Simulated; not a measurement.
# Mo2Te2Co2, PBE +U: a self-consistent calculation at fixed positions

Program: an electronic-structure code (development build), plane waves with its own PAW datasets. The cell is strained, with displaced atoms. It was generated, and needn't be a real material.

## Input

Lengths are in Å, energies in eV and positions fractional. Keys for the starting density, mixing and convergence are left out.

```yaml
crystal:
  lattice:
    - [5.243248, -0.009649, 0.058826]
    - [-0.009297, 5.005803, -0.000762]
    - [0.099217, -0.001333, 8.788541]
  atoms:
    - { symbol: Mo, position: [0.987366, 0.991386, 0.56248] }
    - { symbol: Mo, position: [0.473528, 0.526945, 0.440358] }
    - { symbol: Te, position: [0.051236, 0.991421, 0.992139] }
    - { symbol: Te, position: [0.530226, 0.502366, 0.014012] }
    - { symbol: Co, position: [0.026538, 0.481679, 0.29417] }
    - { symbol: Co, position: [0.48176, 0.075436, 0.728955] }
kpoints:
  mp_grid: { grid: [4, 4, 2], shift: [0.0, 0.0, 0.0] }
magnetization:
  spin_polarized: false
scf:
  occupations: { method: gaussian, width: 0.1226 }
  lower_state_search: "off"
hamiltonian:
  pseudopotentials: { kind: paw }
  xc: pbe
  hubbard:
    projectors: all-electron-ortho-atomic
    sites:
      - { species: Co, l: d, u_eff: 6.25 }
      - { species: Mo, l: d, u_eff: 0.58 }
basis:
  ecutwfc: 420
```

## Result

- Free energy: -34099.6658 eV per cell, -5683.2776 eV per atom (its zero depends on the PAW datasets)
- Energy extrapolated to zero smearing: -34099.6242 eV per cell
- Valence electrons: 94
- k-points at the start of the run: 20
- Spin: not polarised

Electrons near each atom are the smooth valence density's integral over a sphere (radii in Å: Mo 1.40, Te 1.40, Co 1.39). The spheres may overlap, only waves up to 11 Å⁻¹ are summed, and the values aren't ionic charges.

| Atom | Electrons |
|---|---|
| Mo 1 | 11.93 |
| Mo 2 | 11.96 |
| Te 3 | 13.81 |
| Te 4 | 13.80 |
| Co 5 | 15.90 |
| Co 6 | 15.86 |

Eigenvalues of the Hubbard occupation matrices (for one spin):

- Mo 1 4d: 0.31 0.35 0.55 0.62 0.70
- Mo 2 4d: 0.30 0.38 0.52 0.61 0.72
- Co 5 3d: 0.04 0.93 0.95 0.98 0.99
- Co 6 3d: 0.03 0.95 0.95 0.98 0.99

Long-wave Fourier components of the smooth valence density, as its integral over the cell times exp(-iG·r), in electrons:

| h k l | d, Å | Re | Im |
|---|---|---|---|
| 0 0 1 | 8.787 | -0.92 | 0.13 |
| 1 0 0 | 5.242 | -0.43 | -6.94 |
| 0 1 0 | 5.006 | -1.42 | -5.27 |
| 1 0 1 | 4.547 | -3.71 | -18.7 |
| 1 0 -1 | 4.458 | -1.21 | 19.1 |
| 0 0 2 | 4.393 | 12.3 | 2.71 |
| 0 1 -1 | 4.350 | -3.09 | -35.7 |
| 0 1 1 | 4.349 | 7.57 | 35.9 |
| 1 -1 0 | 3.627 | 13.6 | -6.41 |
| 1 1 0 | 3.614 | 12.3 | 1.64 |
| 1 0 2 | 3.405 | 4.17 | 3.02 |
| 1 -1 1 | 3.371 | 21.2 | -7.09 |
| 1 1 1 | 3.360 | 5.15 | -6.59 |
| 1 -1 -1 | 3.334 | -2.47 | -9.38 |

This state isn't known to be the ground state.
